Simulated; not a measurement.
# Hg2CuHf, r2SCAN: a self-consistent calculation at fixed positions

Program: an electronic-structure code (development build), plane waves with its own PAW datasets. The cell is strained, with displaced atoms. It was generated, and needn't be a real material.

## Input

Lengths are in Å, energies in eV and positions fractional. Keys for the starting density, mixing and convergence are left out.

```yaml
crystal:
  lattice:
    - [0.028092, 3.388763, 3.519048]
    - [3.408852, -0.058159, 3.6053]
    - [3.346085, 3.412247, 0.004608]
  atoms:
    - { symbol: Hg, position: [0.009995, 0.050781, 0.026899] }
    - { symbol: Hg, position: [0.787448, 0.776129, 0.777099] }
    - { symbol: Cu, position: [0.482668, 0.533915, 0.461216] }
    - { symbol: Hf, position: [0.223619, 0.380767, 0.224394] }
kpoints:
  mp_grid: { grid: [5, 5, 5], shift: [0.5, 0.0, 0.0] }
magnetization:
  spin_polarized: false
scf:
  occupations: { method: fermi_dirac }
  lower_state_search: "off"
hamiltonian:
  pseudopotentials: { kind: paw }
  xc: r2scan
basis:
  ecutwfc: 500
```

## Result

- Free energy: -50018.8683 eV per cell, -12504.7171 eV per atom (its zero depends on the PAW datasets)
- Energy extrapolated to zero smearing: -50018.8401 eV per cell
- Valence electrons: 85
- k-points at the start of the run: 63
- Spin: not polarised

Electrons near each atom are the smooth valence density's integral over a sphere (radii in Å: Hg 1.40, Cu 1.40, Hf 1.40). The spheres may overlap, only waves up to 11 Å⁻¹ are summed, and the values aren't ionic charges.

| Atom | Electrons |
|---|---|
| Hg 1 | 18.77 |
| Hg 2 | 18.64 |
| Cu 3 | 18.47 |
| Hf 4 | 23.78 |

Long-wave Fourier components of the smooth valence density, as its integral over the cell times exp(-iG·r), in electrons:

| h k l | d, Å | Re | Im |
|---|---|---|---|
| 0 1 0 | 4.060 | -13.9 | -0.08 |
| 1 1 1 | 3.971 | -1.73 | -5.17 |
| 0 0 1 | 3.963 | 4.95 | -11.4 |
| 1 0 0 | 3.930 | 5.76 | -7.84 |
| 1 1 0 | 3.558 | 0.53 | 10.3 |
| 1 0 1 | 3.429 | -2.49 | 1.54 |
| 0 1 1 | 3.362 | -0.10 | 9.97 |
| 0 1 -1 | 2.498 | 41.0 | -19.9 |
| 1 2 1 | 2.476 | 31.2 | -30.2 |
| 2 1 1 | 2.441 | 41.9 | -14.7 |
| 1 0 -1 | 2.413 | 47.5 | -1.27 |
| 1 -1 0 | 2.413 | 40.0 | 18.1 |
| 1 1 2 | 2.389 | 40.4 | -13.1 |
| 1 2 0 | 2.159 | 3.76 | -7.97 |

This state isn't known to be the ground state.
